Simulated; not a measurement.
# Ag6P2O8, PBE: a self-consistent calculation at fixed positions

Program: an electronic-structure code (development build), plane waves with its own PAW datasets. The cell matches entry 1007043 of the Crystallography Open Database, at 1.020 times its volume per atom.

## Input

Lengths are in Å, energies in eV and positions fractional. Keys for the starting density, mixing and convergence are left out.

```yaml
crystal:
  lattice:
    - [6.066279, 0.0, 0.0]
    - [0.0, 6.066279, 0.0]
    - [0.0, 0.0, 6.066279]
  atoms:
    - { symbol: Ag, position: [0.25, 0.0, 0.5] }
    - { symbol: Ag, position: [0.5, 0.25, 0.0] }
    - { symbol: Ag, position: [0.75, 0.0, 0.5] }
    - { symbol: Ag, position: [0.5, 0.75, 0.0] }
    - { symbol: Ag, position: [0.0, 0.5, 0.25] }
    - { symbol: Ag, position: [0.0, 0.5, 0.75] }
    - { symbol: P, position: [0.0, 0.0, 0.0] }
    - { symbol: P, position: [0.5, 0.5, 0.5] }
    - { symbol: O, position: [0.1486, 0.1486, 0.1486] }
    - { symbol: O, position: [0.6486, 0.3514, 0.3514] }
    - { symbol: O, position: [0.8514, 0.8514, 0.1486] }
    - { symbol: O, position: [0.3514, 0.6486, 0.3514] }
    - { symbol: O, position: [0.1486, 0.8514, 0.8514] }
    - { symbol: O, position: [0.6486, 0.6486, 0.6486] }
    - { symbol: O, position: [0.8514, 0.1486, 0.8514] }
    - { symbol: O, position: [0.3514, 0.3514, 0.6486] }
kpoints:
  mp_grid: { grid: [3, 3, 3], shift: [0.5, 0.5, 0.5] }
magnetization:
  spin_polarized: false
scf:
  occupations: { method: fermi_dirac }
  lower_state_search: "off"
hamiltonian:
  pseudopotentials: { kind: paw }
  xc: pbe
basis:
  ecutwfc: 420
```

## Result

- Free energy: -51591.0463 eV per cell, -3224.4404 eV per atom (its zero depends on the PAW datasets)
- Energy extrapolated to zero smearing: -51591.0428 eV per cell
- Valence electrons: 172
- k-points at the start of the run: 4
- Spin: not polarised

Electrons near each atom are the smooth valence density's integral over a sphere (radii in Å: Ag 1.40, P 1.39, O 0.95). The spheres may overlap, only waves up to 11 Å⁻¹ are summed, and the values aren't ionic charges.

| Atom | Electrons |
|---|---|
| Ag 1 | 17.88 |
| Ag 2 | 17.88 |
| Ag 3 | 17.88 |
| Ag 4 | 17.88 |
| Ag 5 | 17.88 |
| Ag 6 | 17.88 |
| P 7 | 9.33 |
| P 8 | 9.33 |
| O 9 | 5.83 |
| O 10 | 5.83 |
| O 11 | 5.83 |
| O 12 | 5.83 |
| O 13 | 5.83 |
| O 14 | 5.83 |
| O 15 | 5.83 |
| O 16 | 5.83 |

Long-wave Fourier components of the smooth valence density, as its integral over the cell times exp(-iG·r), in electrons:

| h k l | d, Å | Re | Im |
|---|---|---|---|
| 0 1 1 | 4.290 | -10.3 | 0.00 |
| 0 1 -1 | 4.290 | -10.3 | 0.00 |
| 1 0 1 | 4.290 | -10.3 | 0.00 |
| 1 0 -1 | 4.290 | -10.3 | 0.00 |
| 1 1 0 | 4.290 | -10.3 | 0.00 |
| 1 -1 0 | 4.290 | -10.3 | 0.00 |
| 0 0 2 | 3.033 | 18.3 | 0.00 |
| 0 2 0 | 3.033 | 18.3 | 0.00 |
| 2 0 0 | 3.033 | 18.3 | 0.00 |
| 0 1 2 | 2.713 | 46.9 | 0.00 |
| 0 1 -2 | 2.713 | 46.9 | 0.00 |
| 0 2 1 | 2.713 | -46.9 | 0.00 |
| 0 2 -1 | 2.713 | -46.9 | 0.00 |
| 1 0 2 | 2.713 | -46.9 | 0.00 |

This state isn't known to be the ground state.
